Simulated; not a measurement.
# Sn, PBE: a self-consistent calculation at fixed positions

Program: an electronic-structure code (development build), plane waves with its own PAW datasets. The system is an isolated atom, molecule or cluster in a periodic box.

## Input

Lengths are in Å, energies in eV and positions fractional. Keys for the starting density, mixing and convergence are left out.

```yaml
crystal:
  lattice:
    - [9.437675, 0.0, 0.0]
    - [0.0, 9.789232, 0.0]
    - [0.0, 0.0, 9.558942]
  atoms:
    - { symbol: Sn, position: [0.015214, 0.358765, 0.410444] }
kpoints:
  mp_grid: { grid: [1, 1, 1], shift: [0.0, 0.0, 0.0] }
magnetization:
  spin_polarized: false
scf:
  occupations: { method: fermi_dirac, width: 0.0245 }
  lower_state_search: "off"
hamiltonian:
  pseudopotentials: { kind: paw }
  xc: pbe
basis:
  ecutwfc: 420
```

## Result

- Free energy: -6020.4691 eV per cell, -6020.4691 eV per atom (its zero depends on the PAW datasets)
- Energy extrapolated to zero smearing: -6020.4223 eV per cell
- Valence electrons: 14
- k-points at the start of the run: 1
- Spin: not polarised

Electrons near each atom are the smooth valence density's integral over a sphere (radii in Å: Sn 1.40). The spheres may overlap, only waves up to 11 Å⁻¹ are summed, and the values aren't ionic charges.

| Atom | Electrons |
|---|---|
| Sn 1 | 11.96 |

Long-wave Fourier components of the smooth valence density, as its integral over the cell times exp(-iG·r), in electrons:

| h k l | d, Å | Re | Im |
|---|---|---|---|
| 0 1 0 | 9.789 | -8.25 | -10.1 |
| 0 0 1 | 9.559 | -11.0 | -6.95 |
| 1 0 0 | 9.438 | 13.0 | -1.24 |
| 0 1 1 | 6.839 | 1.47 | 12.2 |
| 0 1 -1 | 6.839 | 11.6 | 3.90 |
| 1 1 0 | 6.794 | -8.59 | -8.70 |
| 1 -1 0 | 6.794 | -6.78 | 10.2 |
| 1 0 1 | 6.716 | -10.9 | -5.49 |
| 1 0 -1 | 6.716 | -9.64 | 7.46 |
| 1 1 1 | 5.538 | 2.47 | 11.2 |
| 1 1 -1 | 5.538 | 11.2 | 2.61 |
| 1 -1 1 | 5.538 | 10.5 | -4.69 |
| 1 -1 -1 | 5.538 | 0.29 | -11.5 |
| 0 2 0 | 4.895 | -2.22 | 10.7 |

This state isn't known to be the ground state.
